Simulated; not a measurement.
# Zn4Ag2Au2, PBE with spin-orbit coupling: a self-consistent calculation at fixed positions

Program: an electronic-structure code (development build), plane waves with its own PAW datasets. The cell is strained, with displaced atoms. It was generated, and needn't be a real material.

## Input

Lengths are in Å, energies in eV and positions fractional. Keys for the starting density, mixing and convergence are left out.

```yaml
crystal:
  lattice:
    - [-3.272377, -0.058722, 3.206197]
    - [3.301538, -0.032203, 3.235357]
    - [0.02652, 6.429584, -0.090925]
  atoms:
    - { symbol: Zn, position: [0.968917, 0.491331, 0.256537] }
    - { symbol: Zn, position: [0.451571, 0.984546, 0.759525] }
    - { symbol: Zn, position: [0.978543, 0.490528, 0.757311] }
    - { symbol: Zn, position: [0.472138, 0.009077, 0.233263] }
    - { symbol: Ag, position: [0.007943, 0.027481, 0.022829] }
    - { symbol: Ag, position: [0.514356, 0.501454, 0.507993] }
    - { symbol: Au, position: [0.991075, 0.993032, 0.510441] }
    - { symbol: Au, position: [0.511382, 0.495802, 0.987957] }
kpoints:
  mp_grid: { grid: [4, 4, 3], shift: [0.5, 0.5, 0.0] }
magnetization:
  noncollinear: true
  spin_orbit: true
scf:
  occupations: { method: fermi_dirac }
hamiltonian:
  pseudopotentials: { kind: paw_fr }
  xc: pbe
basis:
  ecutwfc: 420
```

## Result

- Free energy: -54836.6060 eV per cell, -6854.5757 eV per atom (its zero depends on the PAW datasets)
- Energy extrapolated to zero smearing: -54836.5622 eV per cell
- Valence electrons: 124
- k-points at the start of the run: 24
- Spin: spinor wavefunctions, with every site's spin moment under 0.01 μB

Electrons near each atom are the smooth valence density's integral over a sphere (radii in Å: Zn 1.40, Ag 1.40, Au 1.40). The spheres may overlap, only waves up to 11 Å⁻¹ are summed, and the values aren't ionic charges.

| Atom | Electrons |
|---|---|
| Zn 1 | 11.16 |
| Zn 2 | 11.18 |
| Zn 3 | 11.20 |
| Zn 4 | 11.17 |
| Ag 5 | 18.13 |
| Ag 6 | 18.05 |
| Au 7 | 17.80 |
| Au 8 | 17.85 |

Long-wave Fourier components of the smooth valence density, as its integral over the cell times exp(-iG·r), in electrons:

| h k l | d, Å | Re | Im |
|---|---|---|---|
| 0 0 1 | 6.428 | 1.68 | 0.84 |
| 0 1 0 | 4.621 | -0.27 | -3.05 |
| 1 0 0 | 4.579 | 0.39 | 1.11 |
| 0 1 -1 | 3.778 | 4.28 | -0.68 |
| 1 0 -1 | 3.776 | -1.72 | 0.42 |
| 0 1 1 | 3.727 | 0.76 | -6.44 |
| 1 0 1 | 3.685 | 1.23 | -4.71 |
| 1 -1 0 | 3.287 | 17.1 | -6.33 |
| 1 1 0 | 3.220 | 17.1 | -11.9 |
| 0 0 2 | 3.214 | 15.8 | -4.12 |
| 1 -1 -1 | 2.936 | -1.22 | 0.63 |
| 1 -1 1 | 2.917 | -2.00 | 1.30 |
| 1 1 -1 | 2.912 | -3.14 | -4.38 |
| 1 1 1 | 2.847 | -0.24 | -2.40 |

This state isn't known to be the ground state.
